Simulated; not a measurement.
# Rb2I2S2, a composed functional: a self-consistent calculation at fixed positions

Program: an electronic-structure code (development build), plane waves with its own PAW datasets. The cell is a known structure type with other elements put in, then strained and with its atoms displaced. It was generated, and needn't be a real material.

## Input

Lengths are in Å, energies in eV and positions fractional. Keys for the starting density, mixing and convergence are left out.

```yaml
crystal:
  lattice:
    - [3.679891, 4.531864, -0.005482]
    - [3.728866, -4.571912, 0.050996]
    - [-0.04522, 0.045883, -7.307426]
  atoms:
    - { symbol: Rb, position: [0.468838, 0.647349, 0.771073] }
    - { symbol: Rb, position: [0.656466, 0.378967, 0.234925] }
    - { symbol: I, position: [0.04472, 0.035346, 0.01034] }
    - { symbol: I, position: [0.95484, 0.980585, 0.473366] }
    - { symbol: S, position: [0.789925, 0.16944, 0.753248] }
    - { symbol: S, position: [0.134747, 0.749978, 0.270786] }
kpoints:
  mp_grid: { grid: [3, 3, 3], shift: [0.0, 0.5, 0.0] }
magnetization:
  spin_polarized: false
scf:
  occupations: { method: fermi_dirac }
  lower_state_search: "off"
hamiltonian:
  pseudopotentials: { kind: paw }
  xc: { exchange: r2scan, correlation: pbesol }
basis:
  ecutwfc: 500
```

## Result

- Free energy: -23465.4323 eV per cell, -3910.9054 eV per atom (its zero depends on the PAW datasets)
- Energy extrapolated to zero smearing: -23465.4323 eV per cell
- Valence electrons: 64
- k-points at the start of the run: 14
- Spin: not polarised

Electrons near each atom are the smooth valence density's integral over a sphere (radii in Å: Rb 1.40, I 1.40, S 1.32). The spheres may overlap, only waves up to 11 Å⁻¹ are summed, and the values aren't ionic charges.

| Atom | Electrons |
|---|---|
| Rb 1 | 7.45 |
| Rb 2 | 7.46 |
| I 3 | 15.04 |
| I 4 | 15.16 |
| S 5 | 5.29 |
| S 6 | 5.38 |

Long-wave Fourier components of the smooth valence density, as its integral over the cell times exp(-iG·r), in electrons:

| h k l | d, Å | Re | Im |
|---|---|---|---|
| 0 0 1 | 7.307 | 1.31 | -3.48 |
| 0 1 0 | 5.776 | 21.8 | -0.06 |
| 1 0 0 | 5.716 | 21.7 | 5.57 |
| 0 1 -1 | 4.570 | -0.04 | -4.83 |
| 1 -1 0 | 4.551 | 21.3 | 0.93 |
| 1 0 -1 | 4.506 | -0.51 | 0.79 |
| 1 0 1 | 4.498 | -2.07 | -13.6 |
| 0 1 1 | 4.493 | -1.80 | -5.04 |
| 1 -1 1 | 3.885 | -13.9 | -1.65 |
| 1 -1 -1 | 3.842 | 15.3 | -2.75 |
| 1 1 0 | 3.704 | 35.9 | -2.42 |
| 0 0 2 | 3.653 | 5.51 | 3.81 |
| 1 1 -1 | 3.320 | -3.34 | -7.43 |
| 1 1 1 | 3.288 | 3.95 | -12.7 |

This state isn't known to be the ground state.
